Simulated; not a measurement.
# Se4Y4F4, PBEsol: a self-consistent calculation at fixed positions

Program: an electronic-structure code (development build), plane waves with its own PAW datasets. The cell is a slab in vacuum. It was generated, and needn't be a real material.

## Input

Lengths are in Å, energies in eV and positions fractional. Keys for the starting density, mixing and convergence are left out.

```yaml
crystal:
  lattice:
    - [11.462049, 0.0, 0.0]
    - [0.192456, -4.272284, 0.0]
    - [0.0, 0.0, 20.7036689]
  atoms:
    - { symbol: Se, position: [0.22417, 0.255769, 0.53583334] }
    - { symbol: Se, position: [0.476261, 0.762789, 0.46268311] }
    - { symbol: Se, position: [0.863207, 0.26083, 0.41729943] }
    - { symbol: Se, position: [0.842865, 0.778738, 0.57861465] }
    - { symbol: "Y", position: [0.117703, 0.256243, 0.42322873] }
    - { symbol: "Y", position: [0.595391, 0.760265, 0.56996702] }
    - { symbol: "Y", position: [0.624372, 0.233036, 0.40347519] }
    - { symbol: "Y", position: [0.070835, 0.801305, 0.59652481] }
    - { symbol: F, position: [0.2992, 0.764227, 0.51444515] }
    - { symbol: F, position: [0.399869, 0.281413, 0.48245562] }
    - { symbol: F, position: [0.861255, 0.759681, 0.45480291] }
    - { symbol: F, position: [0.852226, 0.273754, 0.53391547] }
kpoints:
  mp_grid: { grid: [2, 4, 1], shift: [0.5, 0.0, 0.0] }
magnetization:
  spin_polarized: false
scf:
  occupations: { method: fermi_dirac }
hamiltonian:
  pseudopotentials: { kind: paw }
  xc: pbesol
basis:
  ecutwfc: 420
efield:
  axis: 3
  dipole_correction: true
```

## Result

- Free energy: -40074.1809 eV per cell, -3339.5151 eV per atom (its zero depends on the PAW datasets)
- Energy extrapolated to zero smearing: -40074.0346 eV per cell
- Valence electrons: 136
- k-points at the start of the run: 4
- Spin: not polarised

Electrons near each atom are the smooth valence density's integral over a sphere (radii in Å: Se 1.40, Y 1.40, F 0.96). The spheres may overlap, only waves up to 11 Å⁻¹ are summed, and the values aren't ionic charges.

| Atom | Electrons |
|---|---|
| Se 1 | 14.97 |
| Se 2 | 14.99 |
| Se 3 | 14.84 |
| Se 4 | 14.89 |
| Y 5 | 8.74 |
| Y 6 | 8.78 |
| Y 7 | 8.74 |
| Y 8 | 8.77 |
| F 9 | 6.63 |
| F 10 | 6.63 |
| F 11 | 6.58 |
| F 12 | 6.58 |

Long-wave Fourier components of the smooth valence density, as the integral over the cell of the density times exp(-iG·r), in electrons:

| h k l | d, Å | Re | Im |
|---|---|---|---|
| 0 0 1 | 20.704 | -123 | -1.53 |
| 1 0 0 | 11.450 | 7.97 | 9.11 |
| 0 0 2 | 10.352 | 89.1 | 2.29 |
| 1 0 1 | 10.020 | -1.30 | -0.41 |
| 1 0 -1 | 10.020 | -9.06 | -11.1 |
| 1 0 2 | 7.679 | -8.32 | -12.0 |
| 1 0 -2 | 7.679 | 4.28 | 5.84 |
| 0 0 3 | 6.901 | -46.3 | -1.96 |
| 1 0 3 | 5.911 | 17.5 | 24.0 |
| 1 0 -3 | 5.911 | 4.16 | 3.96 |
| 2 0 0 | 5.725 | -4.83 | 18.8 |
| 2 0 1 | 5.518 | 7.06 | -23.9 |
| 2 0 -1 | 5.518 | 3.12 | -14.4 |
| 0 0 4 | 5.176 | 7.36 | 0.72 |

This state isn't known to be the ground state.
